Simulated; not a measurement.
# Br6Be2, PBEsol: a self-consistent calculation at fixed positions

Program: an electronic-structure code (development build), plane waves with its own PAW datasets. The cell is a known structure type with other elements put in, at an estimated volume. It was generated, and needn't be a real material.

## Input

Lengths are in Å, energies in eV and positions fractional. Keys for the starting density, mixing and convergence are left out.

```yaml
crystal:
  lattice:
    - [2.990266, 5.174566, 0.0]
    - [2.990266, -5.174566, 0.0]
    - [1.94699, 0.0, -5.904436]
  atoms:
    - { symbol: Br, position: [0.42689, 0.06951, 0.2248] }
    - { symbol: Br, position: [0.93049, 0.57311, 0.7752] }
    - { symbol: Br, position: [0.57311, 0.93049, 0.7752] }
    - { symbol: Br, position: [0.06951, 0.42689, 0.2248] }
    - { symbol: Br, position: [0.2147, 0.2147, 0.7737] }
    - { symbol: Br, position: [0.7853, 0.7853, 0.2263] }
    - { symbol: Be, position: [0.1662, 0.8338, 0.0] }
    - { symbol: Be, position: [0.8338, 0.1662, 0.0] }
kpoints:
  mp_grid: { grid: [4, 4, 3], shift: [0.5, 0.5, 0.0] }
magnetization:
  spin_polarized: false
scf:
  occupations: { method: cold, width: 0.0282 }
  lower_state_search: "off"
hamiltonian:
  pseudopotentials: { kind: paw }
  xc: pbesol
total_charge: 1
basis:
  ecutwfc: 420
```

## Result

- Free energy: -16606.2546 eV per cell, -2075.7818 eV per atom (its zero depends on the PAW datasets)
- Energy extrapolated to zero smearing: -16606.2548 eV per cell
- Valence electrons: 45
- k-points at the start of the run: 16
- Spin: not polarised

Electrons near each atom are the smooth valence density's integral over a sphere (radii in Å: Br 1.40, Be 1.31). The spheres may overlap, only waves up to 11 Å⁻¹ are summed, and the values aren't ionic charges.

| Atom | Electrons |
|---|---|
| Br 1 | 5.93 |
| Br 2 | 5.93 |
| Br 3 | 5.93 |
| Br 4 | 5.93 |
| Br 5 | 5.93 |
| Br 6 | 5.93 |
| Be 7 | 1.98 |
| Be 8 | 1.98 |

Long-wave Fourier components of the smooth valence density, as its integral over the cell times exp(-iG·r), in electrons:

| h k l | d, Å | Re | Im |
|---|---|---|---|
| 0 0 1 | 5.904 | 7.79 | 0.00 |
| 1 -1 0 | 5.175 | -3.69 | 0.00 |
| 0 1 0 | 4.979 | 3.42 | 0.00 |
| 1 0 0 | 4.979 | 3.42 | 0.00 |
| 0 1 1 | 4.457 | 2.33 | 0.00 |
| 1 0 1 | 4.457 | 2.33 | 0.00 |
| 1 -1 1 | 3.892 | -1.21 | 0.00 |
| 1 -1 -1 | 3.892 | -1.21 | 0.00 |
| 0 1 -1 | 3.377 | 0.15 | 0.00 |
| 1 0 -1 | 3.377 | 0.15 | 0.00 |
| 0 0 2 | 2.952 | -14.3 | 0.00 |
| 1 -2 0 | 2.949 | 0.20 | 0.00 |
| 2 -1 0 | 2.949 | 0.20 | 0.00 |
| 1 1 1 | 2.945 | 0.50 | 0.00 |

This state isn't known to be the ground state.
